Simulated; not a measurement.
# F8S2Cd2, PBEsol: a self-consistent calculation at fixed positions

Program: an electronic-structure code (development build), plane waves with its own PAW datasets. The cell is a known structure type with other elements put in, then strained and with its atoms displaced. It was generated, and needn't be a real material.

## Input

Lengths are in Å, energies in eV and positions fractional. Keys for the starting density, mixing and convergence are left out.

```yaml
crystal:
  lattice:
    - [4.792552, -0.012904, 0.011436]
    - [-0.012961, 4.804797, 0.000849]
    - [0.015963, 0.00118, 6.594574]
  atoms:
    - { symbol: F, position: [0.366627, 0.663745, 0.007931] }
    - { symbol: F, position: [0.619955, 0.167565, 0.499408] }
    - { symbol: S, position: [0.670738, 0.725954, 0.995399] }
    - { symbol: S, position: [0.328049, 0.253752, 0.512509] }
    - { symbol: F, position: [0.708776, 0.026768, 0.999152] }
    - { symbol: F, position: [0.292076, 0.538024, 0.500825] }
    - { symbol: Cd, position: [0.126437, 0.25651, 0.006139] }
    - { symbol: Cd, position: [0.847027, 0.739596, 0.493253] }
    - { symbol: F, position: [0.814362, 0.605168, 0.19594] }
    - { symbol: F, position: [0.80342, 0.591346, 0.808969] }
    - { symbol: F, position: [0.18941, 0.100587, 0.68736] }
    - { symbol: F, position: [0.209302, 0.107122, 0.325002] }
kpoints:
  mp_grid: { grid: [4, 4, 3], shift: [0.0, 0.5, 0.5] }
magnetization:
  spin_polarized: false
scf:
  occupations: { method: fermi_dirac, width: 0.1155 }
  lower_state_search: "off"
hamiltonian:
  pseudopotentials: { kind: paw }
  xc: pbesol
basis:
  ecutwfc: 420
```

## Result

- Free energy: -24512.1219 eV per cell, -2042.6768 eV per atom (its zero depends on the PAW datasets)
- Energy extrapolated to zero smearing: -24512.0399 eV per cell
- Valence electrons: 108
- k-points at the start of the run: 24
- Spin: not polarised

Electrons near each atom are the smooth valence density's integral over a sphere (radii in Å: F 0.96, S 1.32, Cd 1.40). The spheres may overlap, only waves up to 11 Å⁻¹ are summed, and the values aren't ionic charges.

| Atom | Electrons |
|---|---|
| F 1 | 6.92 |
| F 2 | 6.94 |
| S 3 | 10.01 |
| S 4 | 11.10 |
| F 5 | 6.96 |
| F 6 | 7.04 |
| Cd 7 | 18.96 |
| Cd 8 | 19.03 |
| F 9 | 6.88 |
| F 10 | 6.91 |
| F 11 | 6.92 |
| F 12 | 6.89 |

Long-wave Fourier components of the smooth valence density, as its integral over the cell times exp(-iG·r), in electrons:

| h k l | d, Å | Re | Im |
|---|---|---|---|
| 0 0 1 | 6.595 | -0.87 | -1.05 |
| 0 1 0 | 4.805 | -2.81 | -0.07 |
| 1 0 0 | 4.793 | 14.2 | 1.28 |
| 1 0 1 | 3.886 | 2.28 | -7.16 |
| 0 1 1 | 3.884 | -0.91 | -11.1 |
| 0 1 -1 | 3.883 | -2.64 | -11.6 |
| 1 0 -1 | 3.868 | 2.29 | -6.09 |
| 1 -1 0 | 3.402 | 29.6 | -1.76 |
| 1 1 0 | 3.384 | -32.0 | -4.52 |
| 0 0 2 | 3.297 | 40.5 | 0.01 |
| 1 -1 1 | 3.027 | -2.80 | 25.2 |
| 1 -1 -1 | 3.020 | -2.82 | 25.4 |
| 1 1 1 | 3.015 | 1.82 | -20.6 |
| 1 1 -1 | 3.006 | 0.22 | -23.6 |

This state isn't known to be the ground state.
